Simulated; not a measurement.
# ReSr2Te6Co, a composed functional: a self-consistent calculation at fixed positions

Program: an electronic-structure code (development build), plane waves with its own PAW datasets. The cell is a known structure type with other elements put in, at an estimated volume. It was generated, and needn't be a real material.

## Input

Lengths are in Å, energies in eV and positions fractional. Keys for the starting density, mixing and convergence are left out.

```yaml
crystal:
  lattice:
    - [0.0, 5.179665, 5.179665]
    - [5.179665, 0.0, 5.179665]
    - [5.179665, 5.179665, 0.0]
  atoms:
    - { symbol: Re, position: [0.0, 0.0, 0.0] }
    - { symbol: Sr, position: [0.25, 0.25, 0.25] }
    - { symbol: Sr, position: [0.75, 0.75, 0.75] }
    - { symbol: Te, position: [0.75, 0.25, 0.25] }
    - { symbol: Te, position: [0.25, 0.75, 0.25] }
    - { symbol: Te, position: [0.25, 0.75, 0.75] }
    - { symbol: Te, position: [0.75, 0.25, 0.75] }
    - { symbol: Te, position: [0.25, 0.25, 0.75] }
    - { symbol: Te, position: [0.75, 0.75, 0.25] }
    - { symbol: Co, position: [0.5, 0.5, 0.5] }
kpoints:
  mp_grid: { grid: [2, 2, 2], shift: [0, 0, 0] }
magnetization:
  spin_polarized: false
scf:
  occupations: { method: gaussian, width: 0.0284 }
hamiltonian:
  pseudopotentials: { kind: paw }
  xc:
    exchange: pbe
    correlation: pbe
    exx: { coeff: 0.41, omega: 0.234 }
basis:
  ecutwfc: 420
```

## Result

The hybrid ran on the mesh above. Its free energy and density were then corrected to a 3×3×3 mesh, by adding the change that a PBE run showed between the two meshes.

- Free energy: -65014.3334 eV per cell, -6501.4333 eV per atom (its zero depends on the PAW datasets)
- Valence electrons: 148
- k-points at the start of the run: 3
- Spin: not polarised

Electrons near each atom are the smooth valence density's integral over a sphere (radii in Å: Re 1.40, Sr 1.40, Te 1.40, Co 1.39). The spheres may overlap, only waves up to 11 Å⁻¹ are summed, and the values aren't ionic charges.

| Atom | Electrons |
|---|---|
| Re 1 | 13.92 |
| Sr 2 | 7.91 |
| Sr 3 | 7.91 |
| Te 4 | 14.22 |
| Te 5 | 14.22 |
| Te 6 | 14.22 |
| Te 7 | 14.22 |
| Te 8 | 14.22 |
| Te 9 | 14.22 |
| Co 10 | 16.59 |

Long-wave Fourier components of the smooth valence density, as its integral over the cell times exp(-iG·r), in electrons:

| h k l | d, Å | Re | Im |
|---|---|---|---|
| 0 0 1 | 5.981 | -2.84 | 0.00 |
| 0 1 0 | 5.981 | -2.84 | 0.00 |
| 1 0 0 | 5.981 | -2.84 | 0.00 |
| 1 1 1 | 5.981 | -2.84 | 0.00 |
| 0 1 1 | 5.180 | 39.0 | 0.00 |
| 1 0 1 | 5.180 | 39.0 | 0.00 |
| 1 1 0 | 5.180 | 39.0 | 0.00 |
| 0 1 -1 | 3.663 | 12.7 | 0.00 |
| 1 0 -1 | 3.663 | 12.7 | 0.00 |
| 1 1 2 | 3.663 | 12.7 | 0.00 |
| 1 -1 0 | 3.663 | 12.7 | 0.00 |
| 1 2 1 | 3.663 | 12.7 | 0.00 |
| 2 1 1 | 3.663 | 12.7 | 0.00 |
| 0 1 2 | 3.123 | -4.15 | 0.00 |

This state isn't known to be the ground state.
